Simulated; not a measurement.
# O6ZnV2, PBE: a self-consistent calculation at fixed positions

Program: an electronic-structure code (development build), plane waves with its own PAW datasets. The cell is strained, with displaced atoms. It was generated, and needn't be a real material.

## Input

Lengths are in Å, energies in eV and positions fractional. Keys for the starting density, mixing and convergence are left out.

```yaml
crystal:
  lattice:
    - [0.010395, 3.624403, 0.016579]
    - [4.675017, -1.798578, 0.065854]
    - [2.347557, -0.021631, -6.002264]
  atoms:
    - { symbol: O, position: [0.996583, 0.968619, 0.688808] }
    - { symbol: O, position: [0.057216, 0.044829, 0.297093] }
    - { symbol: O, position: [0.734641, 0.386995, 0.431997] }
    - { symbol: O, position: [0.3198, 0.609182, 0.563631] }
    - { symbol: O, position: [0.692411, 0.305812, 0.904716] }
    - { symbol: O, position: [0.384081, 0.696178, 0.097812] }
    - { symbol: Zn, position: [0.975767, 0.99017, 0.007809] }
    - { symbol: V, position: [0.847477, 0.615747, 0.661561] }
    - { symbol: V, position: [0.212452, 0.408717, 0.354876] }
kpoints:
  mp_grid: { grid: [5, 4, 3], shift: [0.0, 0.0, 0.0] }
magnetization:
  spin_polarized: false
scf:
  occupations: { method: fermi_dirac }
  lower_state_search: "off"
hamiltonian:
  pseudopotentials: { kind: paw }
  xc: pbe
basis:
  ecutwfc: 420
```

## Result

- Free energy: -12551.6597 eV per cell, -1394.6289 eV per atom (its zero depends on the PAW datasets)
- Energy extrapolated to zero smearing: -12551.6595 eV per cell
- Valence electrons: 74
- k-points at the start of the run: 31
- Spin: not polarised

Electrons near each atom are the smooth valence density's integral over a sphere (radii in Å: O 0.95, Zn 1.40, V 1.40). The spheres may overlap, only waves up to 11 Å⁻¹ are summed, and the values aren't ionic charges.

| Atom | Electrons |
|---|---|
| O 1 | 5.66 |
| O 2 | 5.60 |
| O 3 | 5.76 |
| O 4 | 5.77 |
| O 5 | 5.64 |
| O 6 | 5.65 |
| Zn 7 | 11.34 |
| V 8 | 13.82 |
| V 9 | 13.89 |

Long-wave Fourier components of the smooth valence density, as the integral over the cell of the density times exp(-iG·r), in electrons:

| h k l | d, Å | Re | Im |
|---|---|---|---|
| 0 0 1 | 6.038 | -6.91 | -0.31 |
| 0 1 0 | 4.386 | -7.46 | 1.29 |
| 0 1 1 | 4.343 | 10.4 | 0.26 |
| 1 0 0 | 3.360 | 17.3 | 0.15 |
| 1 -1 0 | 3.339 | 12.7 | 1.17 |
| 1 -1 -1 | 3.115 | -12.1 | 3.30 |
| 1 0 1 | 3.106 | -14.6 | 6.53 |
| 0 1 -1 | 3.074 | 24.5 | 0.60 |
| 0 1 2 | 3.030 | 23.0 | -3.15 |
| 0 0 2 | 3.019 | 4.83 | -0.74 |
| 1 0 -1 | 2.791 | 13.4 | 0.98 |
| 1 -1 1 | 2.761 | 15.9 | -1.16 |
| 1 -1 -2 | 2.416 | -0.80 | 5.61 |
| 1 0 2 | 2.400 | -1.72 | 0.78 |

This state isn't known to be the ground state.
